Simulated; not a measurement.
# Tl2HgGeSe4, PBE: a self-consistent calculation at fixed positions

Program: an electronic-structure code (development build), plane waves with its own PAW datasets. The cell is a known structure type with other elements put in, then strained and with its atoms displaced. It was generated, and needn't be a real material.

## Input

Lengths are in Å, energies in eV and positions fractional. Keys for the starting density, mixing and convergence are left out.

```yaml
crystal:
  lattice:
    - [-4.017462, 4.124873, 3.508491]
    - [3.944752, -4.110269, 3.405259]
    - [3.997202, 4.090009, -3.491226]
  atoms:
    - { symbol: Tl, position: [0.496199, 0.002038, 0.499417] }
    - { symbol: Tl, position: [0.994133, 0.501128, 0.494476] }
    - { symbol: Hg, position: [0.494612, 0.485756, 0.98663] }
    - { symbol: Ge, position: [0.002767, 0.999941, 0.005476] }
    - { symbol: Se, position: [0.391248, 0.386761, 0.350324] }
    - { symbol: Se, position: [0.594353, 0.941243, 0.994724] }
    - { symbol: Se, position: [0.046051, 0.042099, 0.643011] }
    - { symbol: Se, position: [0.945958, 0.591257, 0.991775] }
kpoints:
  mp_grid: { grid: [4, 4, 3], shift: [0.5, 0.5, 0.0] }
magnetization:
  spin_polarized: false
scf:
  occupations: { method: fermi_dirac }
  lower_state_search: "off"
hamiltonian:
  pseudopotentials: { kind: paw }
  xc: pbe
basis:
  ecutwfc: 420
```

## Result

- Free energy: -62875.3672 eV per cell, -7859.4209 eV per atom (its zero depends on the PAW datasets)
- Energy extrapolated to zero smearing: -62875.3600 eV per cell
- Valence electrons: 124
- k-points at the start of the run: 24
- Spin: not polarised

Electrons near each atom are the smooth valence density's integral over a sphere (radii in Å: Tl 1.40, Hg 1.40, Ge 1.40, Se 1.40). The spheres may overlap, only waves up to 11 Å⁻¹ are summed, and the values aren't ionic charges.

| Atom | Electrons |
|---|---|
| Tl 1 | 11.13 |
| Tl 2 | 11.14 |
| Hg 3 | 18.48 |
| Ge 4 | 12.76 |
| Se 5 | 14.91 |
| Se 6 | 14.88 |
| Se 7 | 14.89 |
| Se 8 | 14.89 |

Long-wave Fourier components of the smooth valence density, as its integral over the cell times exp(-iG·r), in electrons:

| h k l | d, Å | Re | Im |
|---|---|---|---|
| 1 -1 0 | 5.723 | 19.9 | -2.36 |
| 0 0 1 | 5.695 | 19.4 | 1.46 |
| 1 0 0 | 5.300 | -0.78 | -1.00 |
| 0 1 -1 | 5.278 | -0.71 | 1.40 |
| 1 0 -1 | 5.270 | -0.77 | 1.84 |
| 0 1 0 | 5.160 | -0.62 | -1.71 |
| 1 -1 1 | 4.107 | 13.8 | 0.74 |
| 1 -1 -1 | 3.970 | 13.1 | 0.18 |
| 1 1 -1 | 3.456 | -4.76 | -2.11 |
| 2 -1 0 | 3.250 | -4.91 | -33.0 |
| 0 1 -2 | 3.229 | -5.28 | 34.5 |
| 1 -2 1 | 3.214 | -3.77 | 31.6 |
| 1 0 1 | 3.213 | -7.15 | 29.9 |
| 2 -1 -1 | 3.208 | -6.05 | -30.1 |

This state isn't known to be the ground state.
